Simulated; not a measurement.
# LuCu5, a composed functional: a self-consistent calculation at fixed positions

Program: an electronic-structure code (development build), plane waves with its own PAW datasets. The cell is a known structure type with other elements put in, then strained and with its atoms displaced. It was generated, and needn't be a real material.

## Input

Lengths are in Å, energies in eV and positions fractional. Keys for the starting density, mixing and convergence are left out.

```yaml
crystal:
  lattice:
    - [2.546092, 4.341749, 0.004628]
    - [-2.394104, 4.253999, -0.049652]
    - [0.043849, -0.020999, 4.056306]
  atoms:
    - { symbol: Lu, position: [0.020664, 0.993563, 0.015065] }
    - { symbol: Cu, position: [0.359296, 0.370584, 0.044188] }
    - { symbol: Cu, position: [0.749638, 0.613973, 0.94881] }
    - { symbol: Cu, position: [0.530123, 0.453212, 0.577803] }
    - { symbol: Cu, position: [0.428781, 0.002913, 0.586728] }
    - { symbol: Cu, position: [0.94591, 0.516936, 0.421125] }
kpoints:
  mp_grid: { grid: [4, 4, 5], shift: [0.5, 0.0, 0.0] }
magnetization:
  spin_polarized: false
scf:
  occupations: { method: methfessel_paxton, width: 0.0192 }
  lower_state_search: "off"
hamiltonian:
  pseudopotentials: { kind: paw }
  xc: { exchange: pbe, correlation: pbe }
basis:
  ecutwfc: 420
```

## Result

- Free energy: -47857.4740 eV per cell, -7976.2457 eV per atom (its zero depends on the PAW datasets)
- Energy extrapolated to zero smearing: -47857.4740 eV per cell
- Valence electrons: 120
- k-points at the start of the run: 40
- Spin: not polarised

Electrons near each atom are the smooth valence density's integral over a sphere (radii in Å: Lu 1.40, Cu 1.40). The spheres may overlap, only waves up to 11 Å⁻¹ are summed, and the values aren't ionic charges.

| Atom | Electrons |
|---|---|
| Lu 1 | 22.92 |
| Cu 2 | 18.88 |
| Cu 3 | 19.17 |
| Cu 4 | 18.96 |
| Cu 5 | 18.75 |
| Cu 6 | 19.04 |

Long-wave Fourier components of the smooth valence density, as the integral over the cell of the density times exp(-iG·r), in electrons:

| h k l | d, Å | Re | Im |
|---|---|---|---|
| 1 0 0 | 4.348 | -5.95 | 2.60 |
| 1 1 0 | 4.296 | -7.40 | -6.90 |
| 0 1 0 | 4.216 | -19.3 | -3.67 |
| 0 0 1 | 4.055 | 8.31 | 7.16 |
| 1 0 1 | 2.986 | 16.2 | -19.7 |
| 1 1 -1 | 2.965 | 8.99 | 6.14 |
| 0 1 -1 | 2.959 | 12.5 | -3.37 |
| 1 0 -1 | 2.945 | 23.2 | 18.5 |
| 1 1 1 | 2.933 | 25.0 | 11.2 |
| 0 1 1 | 2.888 | 6.41 | 7.61 |
| 2 1 0 | 2.516 | 20.3 | -14.9 |
| 1 -1 0 | 2.469 | 24.6 | -29.1 |
| 1 2 0 | 2.440 | 27.2 | -15.2 |
| 2 0 0 | 2.174 | 26.8 | 20.8 |

This state isn't known to be the ground state.
